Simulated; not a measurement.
# Er2Te6, PBE: a self-consistent calculation at fixed positions

Program: an electronic-structure code (development build), plane waves with its own PAW datasets. The cell matches entry 4110940 of the Crystallography Open Database, at 0.966 times its volume per atom.

## Input

Lengths are in Å, energies in eV and positions fractional. Keys for the starting density, mixing and convergence are left out.

```yaml
crystal:
  lattice:
    - [2.11423038, 12.49349406, 0.0]
    - [2.11423038, -12.49349406, 0.0]
    - [0.0, 0.0, -4.22994366]
  atoms:
    - { symbol: Er, position: [0.3298, 0.6702, 0.25], spin: 3.0 }
    - { symbol: Er, position: [0.6702, 0.3298, 0.75], spin: -3.0 }
    - { symbol: Te, position: [0.20566, 0.79434, 0.25] }
    - { symbol: Te, position: [0.79434, 0.20566, 0.75] }
    - { symbol: Te, position: [0.92803, 0.07197, 0.25] }
    - { symbol: Te, position: [0.07197, 0.92803, 0.75] }
    - { symbol: Te, position: [0.42816, 0.57184, 0.75] }
    - { symbol: Te, position: [0.57184, 0.42816, 0.25] }
kpoints:
  mp_grid: { grid: [4, 4, 4], shift: [0.5, 0.5, 0.5] }
magnetization:
  spin_polarized: true
scf:
  occupations: { method: fermi_dirac }
hamiltonian:
  pseudopotentials: { kind: paw }
  xc: pbe
basis:
  ecutwfc: 420
```

## Result

- Free energy: -66060.7171 eV per cell, -8257.5896 eV per atom (its zero depends on the PAW datasets)
- Energy extrapolated to zero smearing: -66060.5864 eV per cell
- Valence electrons: 140
- k-points at the start of the run: 12
- Spin: collinear
- Total spin moment of the cell: about 0.0 μB

Electrons near each atom are the smooth valence density's integral over a sphere (radii in Å: Er 1.40, Te 1.40). The spheres may overlap, only waves up to 11 Å⁻¹ are summed, and the values aren't ionic charges. The spin moments are the program's own, from other spheres that don't overlap.

| Atom | Electrons | Spin moment, μB |
|---|---|---|
| Er 1 | 19.91 | 2.61 |
| Er 2 | 19.91 | -2.61 |
| Te 3 | 14.22 | -0.01 |
| Te 4 | 14.22 | 0.01 |
| Te 5 | 14.09 | 0.00 |
| Te 6 | 14.09 | 0.00 |
| Te 7 | 14.10 | 0.00 |
| Te 8 | 14.10 | 0.00 |

Long-wave Fourier components of the smooth valence density, as its integral over the cell times exp(-iG·r), in electrons:

| h k l | d, Å | Re | Im |
|---|---|---|---|
| 1 -1 0 | 12.493 | -11.0 | 0.00 |
| 2 -2 0 | 6.247 | -17.1 | 0.00 |
| 0 1 0 | 4.169 | -9.96 | 0.00 |
| 1 0 0 | 4.169 | -9.96 | 0.00 |
| 3 -3 0 | 4.165 | -6.14 | 0.00 |
| 1 -1 1 | 4.006 | 16.2 | 0.00 |
| 1 -1 -1 | 4.006 | -16.2 | 0.00 |
| 1 -2 0 | 3.770 | 16.1 | 0.00 |
| 2 -1 0 | 3.770 | 16.1 | 0.00 |
| 2 -2 1 | 3.502 | -9.56 | 0.00 |
| 2 -2 -1 | 3.502 | 9.56 | 0.00 |
| 3 -2 0 | 3.228 | 1.80 | 0.00 |
| 2 -3 0 | 3.228 | 1.80 | 0.00 |
| 4 -4 0 | 3.123 | -65.1 | 0.00 |

This state isn't known to be the ground state. An open f shell has many self-consistent states, and a run often ends in a higher one.
